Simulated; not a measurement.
# GeAs4, LDA with spin-orbit coupling: a self-consistent calculation at fixed positions

Program: an electronic-structure code (development build), plane waves with its own PAW datasets. The cell is a known structure type with other elements put in, then strained and with its atoms displaced. It was generated, and needn't be a real material.

## Input

Lengths are in Å, energies in eV and positions fractional. Keys for the starting density, mixing and convergence are left out.

```yaml
crystal:
  lattice:
    - [0.041558, 4.834297, -0.031015]
    - [4.909319, 0.041558, 0.021214]
    - [2.454329, 2.46879, -4.953539]
  atoms:
    - { symbol: Ge, position: [0.008433, 0.97586, 0.019108] }
    - { symbol: As, position: [0.505297, 0.981972, 0.996863] }
    - { symbol: As, position: [0.004816, 0.467838, 0.035314] }
    - { symbol: As, position: [0.199076, 0.229574, 0.55228] }
    - { symbol: As, position: [0.786502, 0.754438, 0.459296] }
kpoints:
  mp_grid: { grid: [4, 4, 4], shift: [0.0, 0.5, 0.5] }
magnetization:
  noncollinear: true
  spin_orbit: true
scf:
  occupations: { method: fermi_dirac }
hamiltonian:
  pseudopotentials: { kind: paw_fr }
  xc: lda
basis:
  ecutwfc: 420
```

## Result

- Free energy: -23305.9387 eV per cell, -4661.1877 eV per atom (its zero depends on the PAW datasets)
- Energy extrapolated to zero smearing: -23305.8775 eV per cell
- Valence electrons: 74
- k-points at the start of the run: 32
- Spin: spinor wavefunctions, with every site's spin moment under 0.01 μB

Electrons near each atom are the smooth valence density's integral over a sphere (radii in Å: Ge 1.40, As 1.40). The spheres may overlap, only waves up to 11 Å⁻¹ are summed, and the values aren't ionic charges.

| Atom | Electrons |
|---|---|
| Ge 1 | 13.72 |
| As 2 | 13.89 |
| As 3 | 13.87 |
| As 4 | 13.71 |
| As 5 | 13.87 |

Long-wave Fourier components of the smooth valence density, as its integral over the cell times exp(-iG·r), in electrons:

| h k l | d, Å | Re | Im |
|---|---|---|---|
| 0 0 1 | 4.948 | 12.6 | -3.08 |
| 0 1 0 | 4.413 | 13.4 | 0.78 |
| 0 1 1 | 4.382 | 16.4 | 2.26 |
| 1 0 1 | 4.365 | 11.3 | -4.83 |
| 1 0 0 | 4.322 | 17.9 | -0.27 |
| 1 1 1 | 3.474 | 10.3 | 0.52 |
| 1 -1 0 | 3.415 | 10.1 | 1.86 |
| 1 1 2 | 2.847 | -28.3 | -0.32 |
| 1 1 0 | 2.839 | -27.7 | -3.20 |
| 1 -1 1 | 2.831 | -28.3 | 3.22 |
| 1 -1 -1 | 2.791 | -26.3 | 0.37 |
| 0 1 -1 | 2.749 | 2.80 | -1.13 |
| 1 0 2 | 2.741 | 1.97 | -6.86 |
| 0 1 2 | 2.727 | 0.12 | 3.07 |

This state isn't known to be the ground state.
